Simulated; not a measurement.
# Li2Zn2P2, r2SCAN: a self-consistent calculation at fixed positions

Program: an electronic-structure code (development build), plane waves with its own PAW datasets. The cell is strained, with displaced atoms. It was generated, and needn't be a real material.

## Input

Lengths are in Å, energies in eV and positions fractional. Keys for the starting density, mixing and convergence are left out.

```yaml
crystal:
  lattice:
    - [-2.775638, 5.455602, 2.803414]
    - [2.804426, 0.031694, 2.768815]
    - [2.87738, 2.799303, -0.041261]
  atoms:
    - { symbol: Li, position: [0.389825, 0.131991, 0.710425] }
    - { symbol: Li, position: [0.884632, 0.631392, 0.760809] }
    - { symbol: Zn, position: [0.169612, 0.347787, 0.211973] }
    - { symbol: Zn, position: [0.616094, 0.851058, 0.23136] }
    - { symbol: P, position: [0.02188, 0.013187, 0.943528] }
    - { symbol: P, position: [0.512386, 0.525735, 0.020631] }
kpoints:
  mp_grid: { grid: [3, 5, 6], shift: [0.0, 0.5, 0.5] }
magnetization:
  spin_polarized: false
scf:
  occupations: { method: gaussian, width: 0.0161 }
  lower_state_search: "off"
hamiltonian:
  pseudopotentials: { kind: paw }
  xc: r2scan
basis:
  ecutwfc: 500
```

## Result

- Free energy: -8582.7856 eV per cell, -1430.4643 eV per atom (its zero depends on the PAW datasets)
- Energy extrapolated to zero smearing: -8582.7856 eV per cell
- Valence electrons: 40
- k-points at the start of the run: 45
- Spin: not polarised

Electrons near each atom are the smooth valence density's integral over a sphere (radii in Å: Li 1.40, Zn 1.40, P 1.39). The spheres may overlap, only waves up to 11 Å⁻¹ are summed, and the values aren't ionic charges.

| Atom | Electrons |
|---|---|
| Li 1 | 3.33 |
| Li 2 | 3.11 |
| Zn 3 | 11.56 |
| Zn 4 | 11.58 |
| P 5 | 4.72 |
| P 6 | 5.07 |

Long-wave Fourier components of the smooth valence density, as the integral over the cell of the density times exp(-iG·r), in electrons:

| h k l | d, Å | Re | Im |
|---|---|---|---|
| 1 0 0 | 6.412 | -2.86 | -2.48 |
| 0 1 1 | 3.411 | -1.02 | 0.66 |
| 1 0 1 | 3.377 | -1.05 | 2.68 |
| 0 1 0 | 3.352 | 0.14 | 0.05 |
| 0 0 1 | 3.293 | 7.11 | -13.0 |
| 1 1 1 | 3.229 | 0.13 | 12.6 |
| 2 0 0 | 3.206 | 1.06 | -13.1 |
| 1 -1 0 | 3.181 | 8.63 | 12.7 |
| 1 -1 -1 | 2.832 | -14.7 | 7.09 |
| 1 1 0 | 2.798 | -16.5 | -1.09 |
| 2 0 1 | 2.755 | -16.0 | 0.62 |
| 1 0 -1 | 2.622 | 2.01 | -3.48 |
| 2 1 1 | 2.544 | 2.87 | -2.23 |
| 2 -1 0 | 2.521 | 2.02 | -4.96 |

This state isn't known to be the ground state.
